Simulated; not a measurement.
# Y2I6, r2SCAN: a self-consistent calculation at fixed positions

Program: an electronic-structure code (development build), plane waves with its own PAW datasets. The cell is a known structure type with other elements put in, then strained and with its atoms displaced. It was generated, and needn't be a real material.

## Input

Lengths are in Å, energies in eV and positions fractional. Keys for the starting density, mixing and convergence are left out.

```yaml
crystal:
  lattice:
    - [3.727201, 6.550067, 0.042016]
    - [-3.679981, 6.522805, 0.13121]
    - [-0.066408, 0.074462, 5.581674]
  atoms:
    - { symbol: "Y", position: [0.333869, 0.343518, 0.204575] }
    - { symbol: "Y", position: [0.673243, 0.701287, 0.706355] }
    - { symbol: I, position: [0.813698, 0.800515, 0.253793] }
    - { symbol: I, position: [0.229422, 0.610881, 0.710501] }
    - { symbol: I, position: [0.312418, 0.844997, 0.24374] }
    - { symbol: I, position: [0.1841, 0.121575, 0.745096] }
    - { symbol: I, position: [0.890783, 0.323473, 0.164007] }
    - { symbol: I, position: [0.57942, 0.219794, 0.773527] }
kpoints:
  mp_grid: { grid: [3, 3, 3], shift: [0.5, 0.0, 0.0] }
magnetization:
  spin_polarized: false
scf:
  occupations: { method: fermi_dirac }
  lower_state_search: "off"
hamiltonian:
  pseudopotentials: { kind: paw }
  xc: r2scan
basis:
  ecutwfc: 500
```

## Result

- Free energy: -52892.0579 eV per cell, -6611.5072 eV per atom (its zero depends on the PAW datasets)
- Energy extrapolated to zero smearing: -52892.0545 eV per cell
- Valence electrons: 124
- k-points at the start of the run: 14
- Spin: not polarised

Electrons near each atom are the smooth valence density's integral over a sphere (radii in Å: Y 1.40, I 1.40). The spheres may overlap, only waves up to 11 Å⁻¹ are summed, and the values aren't ionic charges.

| Atom | Electrons |
|---|---|
| Y 1 | 8.62 |
| Y 2 | 8.57 |
| I 3 | 15.16 |
| I 4 | 15.21 |
| I 5 | 15.15 |
| I 6 | 15.15 |
| I 7 | 15.14 |
| I 8 | 15.24 |

Long-wave Fourier components of the smooth valence density, as the integral over the cell of the density times exp(-iG·r), in electrons:

| h k l | d, Å | Re | Im |
|---|---|---|---|
| 1 1 0 | 6.535 | -2.30 | -2.87 |
| 1 0 0 | 6.465 | -1.90 | -11.8 |
| 0 1 0 | 6.422 | 1.19 | -1.16 |
| 0 0 1 | 5.579 | 5.87 | 1.46 |
| 1 1 1 | 4.300 | -11.5 | 0.10 |
| 0 1 1 | 4.284 | 13.7 | -15.3 |
| 1 0 -1 | 4.240 | -10.9 | 17.2 |
| 1 0 1 | 4.207 | 15.7 | -8.24 |
| 1 1 -1 | 4.188 | 14.4 | -8.84 |
| 0 1 -1 | 4.142 | -15.2 | -10.4 |
| 2 1 0 | 3.768 | -10.3 | -31.2 |
| 1 2 0 | 3.742 | -8.17 | -17.4 |
| 1 -1 0 | 3.703 | -3.42 | -2.53 |
| 2 2 0 | 3.267 | -37.9 | -1.09 |

This state isn't known to be the ground state.
